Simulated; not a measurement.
# Zn4Se4, PBEsol: a self-consistent calculation at fixed positions

Program: an electronic-structure code (development build), plane waves with its own PAW datasets. The cell is a known structure type with other elements put in, at an estimated volume. It was generated, and needn't be a real material.

## Input

Lengths are in Å, energies in eV and positions fractional. Keys for the starting density, mixing and convergence are left out.

```yaml
crystal:
  lattice:
    - [1.86815, 3.235729, 0.0]
    - [-1.86815, 3.235729, 0.0]
    - [0.0, 0.0, 15.618661]
  atoms:
    - { symbol: Zn, position: [0.33333, 0.33334, 0.157] }
    - { symbol: Zn, position: [0.66666, 0.66667, 0.657] }
    - { symbol: Zn, position: [0.33333, 0.33334, 0.343] }
    - { symbol: Zn, position: [0.66667, 0.66667, 0.843] }
    - { symbol: Se, position: [0.33333, 0.33334, 0.602] }
    - { symbol: Se, position: [0.66666, 0.66667, 0.102] }
    - { symbol: Se, position: [0.33333, 0.33334, 0.898] }
    - { symbol: Se, position: [0.66667, 0.66667, 0.398] }
kpoints:
  mp_grid: { grid: [6, 6, 2], shift: [0.0, 0.0, 0.0] }
magnetization:
  spin_polarized: false
scf:
  occupations: { method: fermi_dirac }
  lower_state_search: "off"
hamiltonian:
  pseudopotentials: { kind: paw }
  xc: pbesol
basis:
  ecutwfc: 420
```

## Result

- Free energy: -34822.1694 eV per cell, -4352.7712 eV per atom (its zero depends on the PAW datasets)
- Energy extrapolated to zero smearing: -34822.1488 eV per cell
- Valence electrons: 112
- k-points at the start of the run: 14
- Spin: not polarised

Electrons near each atom are the smooth valence density's integral over a sphere (radii in Å: Zn 1.40, Se 1.40). The spheres may overlap, only waves up to 11 Å⁻¹ are summed, and the values aren't ionic charges.

| Atom | Electrons |
|---|---|
| Zn 1 | 11.53 |
| Zn 2 | 11.53 |
| Zn 3 | 11.53 |
| Zn 4 | 11.53 |
| Se 5 | 15.17 |
| Se 6 | 15.17 |
| Se 7 | 15.17 |
| Se 8 | 15.17 |

Long-wave Fourier components of the smooth valence density, as its integral over the cell times exp(-iG·r), in electrons:

| h k l | d, Å | Re | Im |
|---|---|---|---|
| 0 0 2 | 7.809 | -0.39 | 0.00 |
| 0 0 4 | 3.905 | -68.6 | 0.00 |
| 0 1 0 | 3.236 | -40.3 | 0.00 |
| 1 0 0 | 3.236 | -40.3 | 0.00 |
| 1 1 0 | 3.236 | -40.3 | 0.00 |
| 0 1 1 | 3.168 | -1.45 | 0.00 |
| 0 1 -1 | 3.168 | 1.45 | 0.00 |
| 1 0 1 | 3.168 | -1.45 | 0.00 |
| 1 0 -1 | 3.168 | 1.45 | 0.00 |
| 1 1 1 | 3.168 | 1.45 | 0.00 |
| 1 1 -1 | 3.168 | -1.45 | 0.00 |
| 0 1 2 | 2.989 | 0.37 | 0.00 |
| 0 1 -2 | 2.989 | 0.37 | 0.00 |
| 1 0 2 | 2.989 | 0.37 | 0.00 |

This state isn't known to be the ground state.
